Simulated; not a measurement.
# LiBr, a composed functional: a self-consistent calculation at fixed positions

Program: an electronic-structure code (development build), plane waves with its own PAW datasets. The cell is a known structure type with other elements put in, at an estimated volume. It was generated, and needn't be a real material.

## Input

Lengths are in Å, energies in eV and positions fractional. Keys for the starting density, mixing and convergence are left out.

```yaml
crystal:
  lattice:
    - [0.0, 2.691264, 2.691264]
    - [2.691264, 0.0, 2.691264]
    - [2.691264, 2.691264, 0.0]
  atoms:
    - { symbol: Li, position: [0.0, 0.0, 0.0] }
    - { symbol: Br, position: [0.5, 0.5, 0.5] }
kpoints:
  mp_grid: { grid: [4, 4, 4], shift: [0, 0, 0] }
magnetization:
  spin_polarized: false
scf:
  occupations: { method: fermi_dirac }
hamiltonian:
  pseudopotentials: { kind: paw }
  xc:
    exchange: hjs_pbesol
    correlation: pbesol
    exx: { coeff: 0.192, omega: 0.203 }
basis:
  ecutwfc: 420
```

## Result

The hybrid ran on the mesh above. Its free energy and density were then corrected to a 6×6×6 mesh, by adding the change that a PBEsol run showed between the two meshes.

- Free energy: -2954.7132 eV per cell, -1477.3566 eV per atom (its zero depends on the PAW datasets)
- Valence electrons: 10
- k-points at the start of the run: 8
- Spin: not polarised

Electrons near each atom are the smooth valence density's integral over a sphere (radii in Å: Li 1.40, Br 1.40). The spheres may overlap, only waves up to 11 Å⁻¹ are summed, and the values aren't ionic charges.

| Atom | Electrons |
|---|---|
| Li 1 | 2.62 |
| Br 2 | 6.17 |

Long-wave Fourier components of the smooth valence density, as its integral over the cell times exp(-iG·r), in electrons:

| h k l | d, Å | Re | Im |
|---|---|---|---|
| 0 0 1 | 3.108 | -1.24 | 0.00 |
| 0 1 0 | 3.108 | -1.24 | 0.00 |
| 1 0 0 | 3.108 | -1.24 | 0.00 |
| 1 1 1 | 3.108 | -1.24 | 0.00 |
| 0 1 1 | 2.691 | 3.99 | 0.00 |
| 1 0 1 | 2.691 | 3.99 | 0.00 |
| 1 1 0 | 2.691 | 3.99 | 0.00 |
| 0 1 -1 | 1.903 | 1.98 | 0.00 |
| 1 0 -1 | 1.903 | 1.98 | 0.00 |
| 1 1 2 | 1.903 | 1.98 | 0.00 |
| 1 2 1 | 1.903 | 1.98 | 0.00 |
| 1 -1 0 | 1.903 | 1.98 | 0.00 |
| 2 1 1 | 1.903 | 1.98 | 0.00 |
| 0 1 2 | 1.623 | 1.30 | 0.00 |

This state isn't known to be the ground state.
